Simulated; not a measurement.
# C8Ba6Rh2, a composed functional: a self-consistent calculation at fixed positions

Program: an electronic-structure code (development build), plane waves with its own PAW datasets. The cell is a known structure type with other elements put in, then strained and with its atoms displaced. It was generated, and needn't be a real material.

## Input

Lengths are in Å, energies in eV and positions fractional. Keys for the starting density, mixing and convergence are left out.

```yaml
crystal:
  lattice:
    - [6.394708, 0.030622, 0.093364]
    - [3.163849, -7.192327, 0.072548]
    - [1.681493, 0.031197, -6.263959]
  atoms:
    - { symbol: C, position: [0.288741, 0.254902, 0.924895] }
    - { symbol: C, position: [0.446871, 0.256617, 0.084615] }
    - { symbol: C, position: [0.700579, 0.735628, 0.094197] }
    - { symbol: C, position: [0.537951, 0.749964, 0.931481] }
    - { symbol: Ba, position: [0.319324, 0.367683, 0.499348] }
    - { symbol: Ba, position: [0.67816, 0.611094, 0.515535] }
    - { symbol: Ba, position: [0.771707, 0.997404, 0.759665] }
    - { symbol: Ba, position: [0.251141, 0.98883, 0.240967] }
    - { symbol: C, position: [0.051881, 0.749692, 0.399169] }
    - { symbol: C, position: [0.209091, 0.738413, 0.583487] }
    - { symbol: C, position: [0.933119, 0.255999, 0.593994] }
    - { symbol: C, position: [0.793208, 0.25748, 0.42282] }
    - { symbol: Rh, position: [0.252304, 0.993696, 0.733819] }
    - { symbol: Rh, position: [0.737962, 0.003946, 0.269477] }
    - { symbol: Ba, position: [0.178679, 0.625799, 0.006218] }
    - { symbol: Ba, position: [0.823625, 0.380706, 0.004654] }
kpoints:
  mp_grid: { grid: [3, 3, 3], shift: [0.0, 0.0, 0.0] }
magnetization:
  spin_polarized: false
scf:
  occupations: { method: fermi_dirac }
  lower_state_search: "off"
hamiltonian:
  pseudopotentials: { kind: paw }
  xc: { exchange: { pbe: 0.7, b88: 0.3 }, correlation: pbe }
basis:
  ecutwfc: 420
```

## Result

- Free energy: -50554.0855 eV per cell, -3159.6303 eV per atom (its zero depends on the PAW datasets)
- Energy extrapolated to zero smearing: -50553.9839 eV per cell
- Valence electrons: 126
- k-points at the start of the run: 14
- Spin: not polarised

Electrons near each atom are the smooth valence density's integral over a sphere (radii in Å: C 1.06, Ba 1.40, Rh 1.40). The spheres may overlap, only waves up to 11 Å⁻¹ are summed, and the values aren't ionic charges.

| Atom | Electrons |
|---|---|
| C 1 | 3.64 |
| C 2 | 3.63 |
| C 3 | 3.65 |
| C 4 | 3.64 |
| Ba 5 | 7.52 |
| Ba 6 | 7.54 |
| Ba 7 | 7.55 |
| Ba 8 | 7.58 |
| C 9 | 3.56 |
| C 10 | 3.58 |
| C 11 | 3.70 |
| C 12 | 3.70 |
| Rh 13 | 16.05 |
| Rh 14 | 16.04 |
| Ba 15 | 7.54 |
| Ba 16 | 7.54 |

Long-wave Fourier components of the smooth valence density, as its integral over the cell times exp(-iG·r), in electrons:

| h k l | d, Å | Re | Im |
|---|---|---|---|
| 0 1 0 | 7.207 | 23.1 | 0.41 |
| 0 0 1 | 6.288 | -2.12 | -0.49 |
| 1 0 0 | 5.711 | -0.53 | -0.32 |
| 1 1 0 | 5.681 | 1.51 | -0.87 |
| 1 0 1 | 4.810 | 16.4 | 0.58 |
| 1 1 1 | 4.774 | 14.3 | 1.16 |
| 0 1 -1 | 4.755 | -2.37 | 0.93 |
| 0 1 1 | 4.721 | -2.41 | 0.86 |
| 1 1 -1 | 3.815 | -25.9 | -2.03 |
| 1 0 -1 | 3.815 | -21.6 | -2.32 |
| 1 -1 0 | 3.811 | -2.15 | -0.64 |
| 1 2 0 | 3.785 | 1.78 | 1.81 |
| 0 2 0 | 3.604 | 12.3 | 1.14 |
| 1 -1 1 | 3.512 | 6.84 | 1.78 |

This state isn't known to be the ground state.
